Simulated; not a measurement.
# LaAs, PBE: a self-consistent calculation at fixed positions

Program: an electronic-structure code (development build), plane waves with its own PAW datasets. The cell is a known structure type with other elements put in, then strained and with its atoms displaced. It was generated, and needn't be a real material.

## Input

Lengths are in Å, energies in eV and positions fractional. Keys for the starting density, mixing and convergence are left out.

```yaml
crystal:
  lattice:
    - [-0.040996, 2.973243, 3.078827]
    - [3.06304, -0.017351, 3.055182]
    - [3.043256, 2.929815, 0.002433]
  atoms:
    - { symbol: La, position: [0.019984, 0.004577, 0.993817] }
    - { symbol: As, position: [0.482587, 0.482588, 0.532752] }
kpoints:
  mp_grid: { grid: [5, 5, 5], shift: [0.5, 0.5, 0.0] }
magnetization:
  spin_polarized: false
scf:
  occupations: { method: fermi_dirac }
  lower_state_search: "off"
hamiltonian:
  pseudopotentials: { kind: paw }
  xc: pbe
basis:
  ecutwfc: 420
```

## Result

- Free energy: -11109.2337 eV per cell, -5554.6168 eV per atom (its zero depends on the PAW datasets)
- Energy extrapolated to zero smearing: -11109.2301 eV per cell
- Valence electrons: 26
- k-points at the start of the run: 63
- Spin: not polarised

Electrons near each atom are the smooth valence density's integral over a sphere (radii in Å: La 1.40, As 1.40). The spheres may overlap, only waves up to 11 Å⁻¹ are summed, and the values aren't ionic charges.

| Atom | Electrons |
|---|---|
| La 1 | 8.23 |
| As 2 | 14.24 |

Long-wave Fourier components of the smooth valence density, as its integral over the cell times exp(-iG·r), in electrons:

| h k l | d, Å | Re | Im |
|---|---|---|---|
| 1 0 0 | 3.543 | -6.06 | -1.88 |
| 0 1 0 | 3.506 | -6.02 | -1.37 |
| 1 1 1 | 3.479 | -6.12 | -0.73 |
| 0 0 1 | 3.475 | -5.86 | 2.48 |
| 0 1 1 | 3.073 | 14.4 | -0.96 |
| 1 1 0 | 3.066 | 14.1 | 1.63 |
| 1 0 1 | 2.960 | 13.8 | -1.30 |
| 1 0 -1 | 2.178 | 9.26 | 2.08 |
| 1 2 1 | 2.163 | 9.49 | 0.67 |
| 1 -1 0 | 2.154 | 9.48 | -0.18 |
| 2 1 1 | 2.138 | 9.28 | 0.49 |
| 0 1 -1 | 2.120 | 8.91 | 2.20 |
| 1 1 2 | 2.111 | 9.08 | -1.56 |
| 1 -1 -1 | 1.862 | -5.35 | -1.50 |

This state isn't known to be the ground state.
